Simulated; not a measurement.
# La3Br3Ga, PBE: a self-consistent calculation at fixed positions

Program: an electronic-structure code (development build), plane waves with its own PAW datasets. The cell is strained, with displaced atoms. It was generated, and needn't be a real material.

## Input

Lengths are in Å, energies in eV and positions fractional. Keys for the starting density, mixing and convergence are left out.

```yaml
crystal:
  lattice:
    - [6.192289, -0.015993, 0.003577]
    - [-0.015993, 6.274529, 0.021011]
    - [0.003577, 0.021011, 6.223186]
  atoms:
    - { symbol: La, position: [0.506807, 0.490996, 0.005926] }
    - { symbol: La, position: [0.992048, 0.479874, 0.50708] }
    - { symbol: La, position: [0.505833, 0.998333, 0.489698] }
    - { symbol: Br, position: [0.508898, 0.005429, 0.999178] }
    - { symbol: Br, position: [0.977247, 0.49897, 0.007351] }
    - { symbol: Br, position: [0.996538, 0.000623, 0.500424] }
    - { symbol: Ga, position: [0.497204, 0.500972, 0.496032] }
kpoints:
  mp_grid: { grid: [3, 3, 3], shift: [0.5, 0.0, 0.0] }
magnetization:
  spin_polarized: false
scf:
  occupations: { method: fermi_dirac }
  lower_state_search: "off"
hamiltonian:
  pseudopotentials: { kind: paw }
  xc: pbe
basis:
  ecutwfc: 420
```

## Result

- Free energy: -30892.6117 eV per cell, -4413.2302 eV per atom (its zero depends on the PAW datasets)
- Energy extrapolated to zero smearing: -30892.5674 eV per cell
- Valence electrons: 67
- k-points at the start of the run: 14
- Spin: not polarised

Electrons near each atom are the smooth valence density's integral over a sphere (radii in Å: La 1.40, Br 1.40, Ga 1.40). The spheres may overlap, only waves up to 11 Å⁻¹ are summed, and the values aren't ionic charges.

| Atom | Electrons |
|---|---|
| La 1 | 8.20 |
| La 2 | 8.19 |
| La 3 | 8.19 |
| Br 4 | 6.13 |
| Br 5 | 6.14 |
| Br 6 | 6.13 |
| Ga 7 | 12.06 |

Long-wave Fourier components of the smooth valence density, as its integral over the cell times exp(-iG·r), in electrons:

| h k l | d, Å | Re | Im |
|---|---|---|---|
| 0 1 0 | 6.274 | -14.6 | -1.65 |
| 0 0 1 | 6.223 | -14.6 | -1.01 |
| 1 0 0 | 6.192 | -14.7 | 2.15 |
| 0 1 1 | 4.433 | -0.14 | 0.23 |
| 1 -1 0 | 4.419 | -0.07 | -0.03 |
| 0 1 -1 | 4.404 | -0.15 | 0.11 |
| 1 1 0 | 4.396 | 0.11 | -0.95 |
| 1 0 1 | 4.392 | -0.08 | 1.74 |
| 1 0 -1 | 4.387 | -0.14 | -0.27 |
| 1 -1 -1 | 3.610 | -5.71 | -1.82 |
| 1 1 1 | 3.600 | -5.74 | 0.28 |
| 1 -1 1 | 3.596 | -5.79 | -2.14 |
| 1 1 -1 | 3.581 | -5.80 | 0.60 |
| 0 2 0 | 3.137 | 31.2 | 1.36 |

This state isn't known to be the ground state.
